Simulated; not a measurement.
# S4Ga2Cd, a composed functional: a self-consistent calculation at fixed positions

Program: an electronic-structure code (development build), plane waves with its own PAW datasets. The cell is a known structure type with other elements put in, at an estimated volume. It was generated, and needn't be a real material.

## Input

Lengths are in Å, energies in eV and positions fractional. Keys for the starting density, mixing and convergence are left out.

```yaml
crystal:
  lattice:
    - [0.0, 5.460287, 0.0]
    - [5.460287, 0.0, 0.0]
    - [2.730143, 2.730143, -5.100895]
  atoms:
    - { symbol: S, position: [0.39, 0.38, 0.74] }
    - { symbol: S, position: [0.62, 0.13, 0.26] }
    - { symbol: S, position: [0.87, 0.88, 0.74] }
    - { symbol: S, position: [0.12, 0.61, 0.26] }
    - { symbol: Ga, position: [0.75, 0.25, 0.5] }
    - { symbol: Ga, position: [0.5, 0.5, 0.0] }
    - { symbol: Cd, position: [0.0, 0.0, 0.0] }
kpoints:
  mp_grid: { grid: [4, 4, 4], shift: [0.0, 0.0, 0.5] }
magnetization:
  spin_polarized: false
scf:
  occupations: { method: fermi_dirac }
  lower_state_search: "off"
hamiltonian:
  pseudopotentials: { kind: paw }
  xc: { exchange: { rpw86: 0.84, slater: 0.16 }, correlation: lyp }
basis:
  ecutwfc: 420
```

## Result

- Free energy: -19475.5918 eV per cell, -2782.2274 eV per atom (its zero depends on the PAW datasets)
- Energy extrapolated to zero smearing: -19475.5918 eV per cell
- Valence electrons: 70
- k-points at the start of the run: 12
- Spin: not polarised

Electrons near each atom are the smooth valence density's integral over a sphere (radii in Å: S 1.32, Ga 1.40, Cd 1.40). The spheres may overlap, only waves up to 11 Å⁻¹ are summed, and the values aren't ionic charges.

| Atom | Electrons |
|---|---|
| S 1 | 5.47 |
| S 2 | 5.47 |
| S 3 | 5.47 |
| S 4 | 5.47 |
| Ga 5 | 12.49 |
| Ga 6 | 12.27 |
| Cd 7 | 19.10 |

Long-wave Fourier components of the smooth valence density, as its integral over the cell times exp(-iG·r), in electrons:

| h k l | d, Å | Re | Im |
|---|---|---|---|
| 0 0 1 | 5.101 | 15.8 | 0.00 |
| 0 1 0 | 4.814 | 5.48 | -11.2 |
| 0 1 1 | 4.814 | 5.48 | 11.2 |
| 1 0 0 | 4.814 | 5.48 | 11.2 |
| 1 0 1 | 4.814 | 5.48 | -11.2 |
| 1 -1 0 | 3.861 | 15.3 | 0.00 |
| 1 1 1 | 3.861 | 15.3 | 0.00 |
| 1 1 0 | 3.079 | 32.0 | 11.2 |
| 1 -1 1 | 3.079 | 32.0 | 11.2 |
| 1 -1 -1 | 3.079 | 32.0 | -11.2 |
| 1 1 2 | 3.079 | 32.0 | -11.2 |
| 0 1 -1 | 2.887 | 4.54 | 8.49 |
| 1 0 -1 | 2.887 | 4.54 | -8.49 |
| 0 1 2 | 2.887 | 4.54 | -8.49 |

This state isn't known to be the ground state.
